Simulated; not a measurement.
# O10La3As2, a composed functional: a self-consistent calculation at fixed positions

Program: an electronic-structure code (development build), plane waves with its own PAW datasets. The cell is a known structure type with other elements put in, at an estimated volume. It was generated, and needn't be a real material.

## Input

Lengths are in Å, energies in eV and positions fractional. Keys for the starting density, mixing and convergence are left out.

```yaml
crystal:
  lattice:
    - [4.080083, 4.062009, 0.0]
    - [4.080083, -4.062009, 0.0]
    - [3.156614, 0.0, -6.635855]
  atoms:
    - { symbol: O, position: [0.6754, 0.6754, 0.5267] }
    - { symbol: O, position: [0.3246, 0.3246, 0.4733] }
    - { symbol: O, position: [0.9037, 0.9037, 0.7189] }
    - { symbol: O, position: [0.0963, 0.0963, 0.2811] }
    - { symbol: La, position: [0.25651, 0.74349, 0.5] }
    - { symbol: La, position: [0.74349, 0.25651, 0.5] }
    - { symbol: O, position: [0.4013, 0.8717, 0.7878] }
    - { symbol: O, position: [0.1283, 0.5987, 0.2122] }
    - { symbol: O, position: [0.5987, 0.1283, 0.2122] }
    - { symbol: O, position: [0.8717, 0.4013, 0.7878] }
    - { symbol: La, position: [0.0, 0.0, 0.0] }
    - { symbol: As, position: [0.63546, 0.63546, 0.82572] }
    - { symbol: As, position: [0.36454, 0.36454, 0.17428] }
    - { symbol: O, position: [0.6455, 0.6455, 0.0978] }
    - { symbol: O, position: [0.3545, 0.3545, 0.9022] }
kpoints:
  mp_grid: { grid: [4, 4, 3], shift: [0.0, 0.0, 0.5] }
magnetization:
  spin_polarized: false
scf:
  occupations: { method: cold, width: 0.0998 }
  lower_state_search: "off"
hamiltonian:
  pseudopotentials: { kind: paw }
  xc: { exchange: r2scan, correlation: pbe }
basis:
  ecutwfc: 500
```

## Result

- Free energy: -34213.8324 eV per cell, -2280.9222 eV per atom (its zero depends on the PAW datasets)
- Energy extrapolated to zero smearing: -34213.8358 eV per cell
- Valence electrons: 123
- k-points at the start of the run: 17
- Spin: not polarised

Electrons near each atom are the smooth valence density's integral over a sphere (radii in Å: O 0.95, La 1.40, As 1.40). The spheres may overlap, only waves up to 11 Å⁻¹ are summed, and the values aren't ionic charges.

| Atom | Electrons |
|---|---|
| O 1 | 5.61 |
| O 2 | 5.61 |
| O 3 | 5.70 |
| O 4 | 5.70 |
| La 5 | 8.03 |
| La 6 | 8.03 |
| O 7 | 5.63 |
| O 8 | 5.63 |
| O 9 | 5.63 |
| O 10 | 5.63 |
| La 11 | 8.01 |
| As 12 | 14.63 |
| As 13 | 14.63 |
| O 14 | 5.58 |
| O 15 | 5.58 |

Long-wave Fourier components of the smooth valence density, as its integral over the cell times exp(-iG·r), in electrons:

| h k l | d, Å | Re | Im |
|---|---|---|---|
| 0 0 1 | 6.636 | 4.90 | 0.00 |
| 0 1 0 | 5.458 | -13.8 | 0.00 |
| 1 0 0 | 5.458 | -13.8 | 0.00 |
| 0 1 1 | 5.083 | -23.3 | 0.00 |
| 1 0 1 | 5.083 | -23.3 | 0.00 |
| 1 -1 0 | 4.062 | 27.6 | 0.00 |
| 1 1 1 | 4.041 | 21.3 | 0.00 |
| 1 1 0 | 3.684 | 5.35 | 0.00 |
| 0 1 -1 | 3.680 | 15.4 | 0.00 |
| 1 0 -1 | 3.680 | 15.4 | 0.00 |
| 1 -1 1 | 3.465 | 16.0 | 0.00 |
| 1 -1 -1 | 3.465 | 16.0 | 0.00 |
| 0 1 2 | 3.347 | -1.45 | 0.00 |
| 1 0 2 | 3.347 | -1.45 | 0.00 |

This state isn't known to be the ground state.
